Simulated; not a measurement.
# Te4ZrC2, a composed functional: a self-consistent calculation at fixed positions

Program: an electronic-structure code (development build), plane waves with its own PAW datasets. The cell is a known structure type with other elements put in, at an estimated volume, with no exact symmetry. It was generated, and needn't be a real material.

## Input

Lengths are in Å, energies in eV and positions fractional. Keys for the starting density, mixing and convergence are left out.

```yaml
crystal:
  lattice:
    - [0.09203462, 5.99392004, -0.07642055]
    - [5.9810059, 0.09203462, -0.0928953]
    - [3.13086732, 3.12059265, -6.12951039]
  atoms:
    - { symbol: Te, position: [0.403268, 0.381454, 0.735058] }
    - { symbol: Te, position: [0.605418, 0.113271, 0.25935] }
    - { symbol: Te, position: [0.882702, 0.878004, 0.773387] }
    - { symbol: Te, position: [0.138871, 0.642174, 0.230128] }
    - { symbol: Zr, position: [0.973963, 0.979172, 0.031764] }
    - { symbol: C, position: [0.771, 0.254909, 0.485201] }
    - { symbol: C, position: [0.512881, 0.535241, 0.982849] }
kpoints:
  mp_grid: { grid: [4, 4, 3], shift: [0.5, 0.5, 0.0] }
magnetization:
  spin_polarized: false
scf:
  occupations: { method: fermi_dirac }
  lower_state_search: "off"
hamiltonian:
  pseudopotentials: { kind: paw }
  xc: { exchange: rpw86, correlation: pbe }
basis:
  ecutwfc: 420
```

## Result

- Free energy: -32849.3124 eV per cell, -4692.7589 eV per atom (its zero depends on the PAW datasets)
- Energy extrapolated to zero smearing: -32849.2934 eV per cell
- Valence electrons: 84
- k-points at the start of the run: 24
- Spin: not polarised

Electrons near each atom are the smooth valence density's integral over a sphere (radii in Å: Te 1.40, Zr 1.40, C 1.06). The spheres may overlap, only waves up to 11 Å⁻¹ are summed, and the values aren't ionic charges.

| Atom | Electrons |
|---|---|
| Te 1 | 13.97 |
| Te 2 | 14.11 |
| Te 3 | 14.12 |
| Te 4 | 14.21 |
| Zr 5 | 10.51 |
| C 6 | 3.12 |
| C 7 | 3.16 |

Long-wave Fourier components of the smooth valence density, as its integral over the cell times exp(-iG·r), in electrons:

| h k l | d, Å | Re | Im |
|---|---|---|---|
| 0 0 1 | 6.041 | 11.2 | -1.96 |
| 0 1 1 | 5.423 | 7.92 | 4.94 |
| 1 0 1 | 5.421 | 6.80 | -2.57 |
| 1 0 0 | 5.315 | 3.29 | 4.36 |
| 0 1 0 | 5.293 | 7.39 | 0.52 |
| 1 1 1 | 4.296 | 8.34 | 5.27 |
| 1 -1 0 | 4.169 | 7.81 | -1.85 |
| 1 1 2 | 3.569 | 9.62 | -43.0 |
| 1 -1 -1 | 3.438 | 10.6 | -40.2 |
| 1 1 0 | 3.437 | 14.5 | 42.0 |
| 1 -1 1 | 3.425 | 12.6 | 40.7 |
| 0 1 2 | 3.388 | 2.74 | 0.86 |
| 1 0 2 | 3.381 | 0.83 | 2.19 |
| 1 0 -1 | 3.304 | 8.87 | 0.11 |

This state isn't known to be the ground state.
